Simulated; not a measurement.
# GeMg2, a composed functional with spin-orbit coupling: a self-consistent calculation at fixed positions

Program: an electronic-structure code (development build), plane waves with its own PAW datasets. The cell is strained, with displaced atoms. It was generated, and needn't be a real material.

## Input

Lengths are in Å, energies in eV and positions fractional. Keys for the starting density, mixing and convergence are left out.

```yaml
crystal:
  lattice:
    - [0.077261, 3.180134, 3.269274]
    - [3.208435, 0.039695, 3.30684]
    - [3.261026, 3.270292, -0.012896]
  atoms:
    - { symbol: Ge, position: [0.062241, 0.058113, 0.903129] }
    - { symbol: Mg, position: [0.210222, 0.310605, 0.145271] }
    - { symbol: Mg, position: [0.729746, 0.836193, 0.714154] }
kpoints:
  mp_grid: { grid: [3, 3, 3], shift: [0, 0, 0] }
magnetization:
  noncollinear: true
  spin_orbit: true
scf:
  occupations: { method: fermi_dirac }
hamiltonian:
  pseudopotentials: { kind: paw_fr }
  xc:
    exchange: hjs_pbesol
    correlation: pbesol
    exx: { coeff: 0.276, omega: 0.162 }
basis:
  ecutwfc: 420
```

## Result

The hybrid ran on the mesh above. Its free energy and density were then corrected to a 5×5×5 mesh, by adding the change that a PBEsol run showed between the two meshes.

- Free energy: -8099.6609 eV per cell, -2699.8870 eV per atom (its zero depends on the PAW datasets)
- Valence electrons: 34
- k-points at the start of the run: 14
- Spin: spinor wavefunctions, with every site's spin moment under 0.01 μB

Electrons near each atom are the smooth valence density's integral over a sphere (radii in Å: Ge 1.40, Mg 1.40). The spheres may overlap, only waves up to 11 Å⁻¹ are summed, and the values aren't ionic charges.

| Atom | Electrons |
|---|---|
| Ge 1 | 13.09 |
| Mg 2 | 8.93 |
| Mg 3 | 8.96 |

Long-wave Fourier components of the smooth valence density, as its integral over the cell times exp(-iG·r), in electrons:

| h k l | d, Å | Re | Im |
|---|---|---|---|
| 0 0 1 | 3.792 | 12.1 | 7.74 |
| 1 1 1 | 3.772 | 5.56 | -2.59 |
| 0 1 0 | 3.707 | 11.3 | -4.45 |
| 1 0 0 | 3.651 | 10.9 | -3.99 |
| 1 1 0 | 3.294 | -6.54 | -3.19 |
| 1 0 1 | 3.203 | -1.38 | -6.07 |
| 0 1 1 | 3.194 | -4.05 | 2.72 |
| 0 1 -1 | 2.315 | 12.2 | -16.4 |
| 1 1 2 | 2.309 | 15.8 | 9.55 |
| 1 2 1 | 2.302 | 17.8 | -7.19 |
| 1 0 -1 | 2.284 | 16.2 | -9.79 |
| 2 1 1 | 2.279 | 17.4 | -0.10 |
| 1 -1 0 | 2.217 | 17.5 | 7.19 |
| 1 1 -1 | 1.988 | 0.74 | -6.44 |

This state isn't known to be the ground state.
